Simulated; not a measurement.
# F5ClKTl2Mo, PBEsol: a self-consistent calculation at fixed positions

Program: an electronic-structure code (development build), plane waves with its own PAW datasets. The cell is a crystal's, with a point defect. It was generated, and needn't be a real material.

## Input

Lengths are in Å, energies in eV and positions fractional. Keys for the starting density, mixing and convergence are left out.

```yaml
crystal:
  lattice:
    - [-0.00855, 4.742491, 4.858606]
    - [4.883654, 0.049361, 4.800695]
    - [4.813502, 4.614428, 0.119513]
  atoms:
    - { symbol: F, position: [0.812913, 0.206063, 0.1896] }
    - { symbol: F, position: [0.223687, 0.74615, 0.275917] }
    - { symbol: Cl, position: [0.223025, 0.771318, 0.756653] }
    - { symbol: F, position: [0.752245, 0.210089, 0.805274] }
    - { symbol: F, position: [0.243062, 0.265738, 0.719544] }
    - { symbol: F, position: [0.745378, 0.805988, 0.231724] }
    - { symbol: K, position: [0.52383, 0.485041, 0.521548] }
    - { symbol: Tl, position: [0.22006, 0.272652, 0.290429] }
    - { symbol: Tl, position: [0.720863, 0.763441, 0.72948] }
    - { symbol: Mo, position: [0.995517, 0.993993, 0.024824] }
kpoints:
  mp_grid: { grid: [3, 4, 4], shift: [0.0, 0.5, 0.0] }
magnetization:
  spin_polarized: false
scf:
  occupations: { method: gaussian, width: 0.0131 }
  lower_state_search: "off"
hamiltonian:
  pseudopotentials: { kind: paw }
  xc: pbesol
basis:
  ecutwfc: 420
```

## Result

- Free energy: -34070.2332 eV per cell, -3407.0233 eV per atom (its zero depends on the PAW datasets)
- Energy extrapolated to zero smearing: -34070.2306 eV per cell
- Valence electrons: 91
- k-points at the start of the run: 24
- Spin: not polarised

Electrons near each atom are the smooth valence density's integral over a sphere (radii in Å: F 0.96, Cl 1.28, K 1.40, Tl 1.40, Mo 1.40). The spheres may overlap, only waves up to 11 Å⁻¹ are summed, and the values aren't ionic charges.

| Atom | Electrons |
|---|---|
| F 1 | 6.74 |
| F 2 | 6.63 |
| Cl 3 | 6.28 |
| F 4 | 6.65 |
| F 5 | 6.61 |
| F 6 | 6.64 |
| K 7 | 7.97 |
| Tl 8 | 11.07 |
| Tl 9 | 11.06 |
| Mo 10 | 12.70 |

Long-wave Fourier components of the smooth valence density, as its integral over the cell times exp(-iG·r), in electrons:

| h k l | d, Å | Re | Im |
|---|---|---|---|
| 1 0 0 | 5.569 | 8.92 | 1.73 |
| 1 1 1 | 5.554 | 13.5 | -0.28 |
| 0 1 0 | 5.474 | 9.06 | -0.97 |
| 0 0 1 | 5.369 | 3.30 | -1.20 |
| 0 1 1 | 4.852 | 14.0 | -3.59 |
| 1 1 0 | 4.767 | 9.77 | 3.51 |
| 1 0 1 | 4.651 | 9.96 | -0.28 |
| 1 2 1 | 3.423 | 21.0 | -0.88 |
| 2 1 1 | 3.394 | 15.4 | 0.02 |
| 1 -1 0 | 3.386 | 20.0 | 9.19 |
| 1 0 -1 | 3.378 | 19.9 | 13.5 |
| 1 1 2 | 3.329 | 19.0 | -3.03 |
| 0 1 -1 | 3.268 | 16.7 | 1.04 |
| 0 2 1 | 2.924 | 4.69 | -2.68 |

This state isn't known to be the ground state.
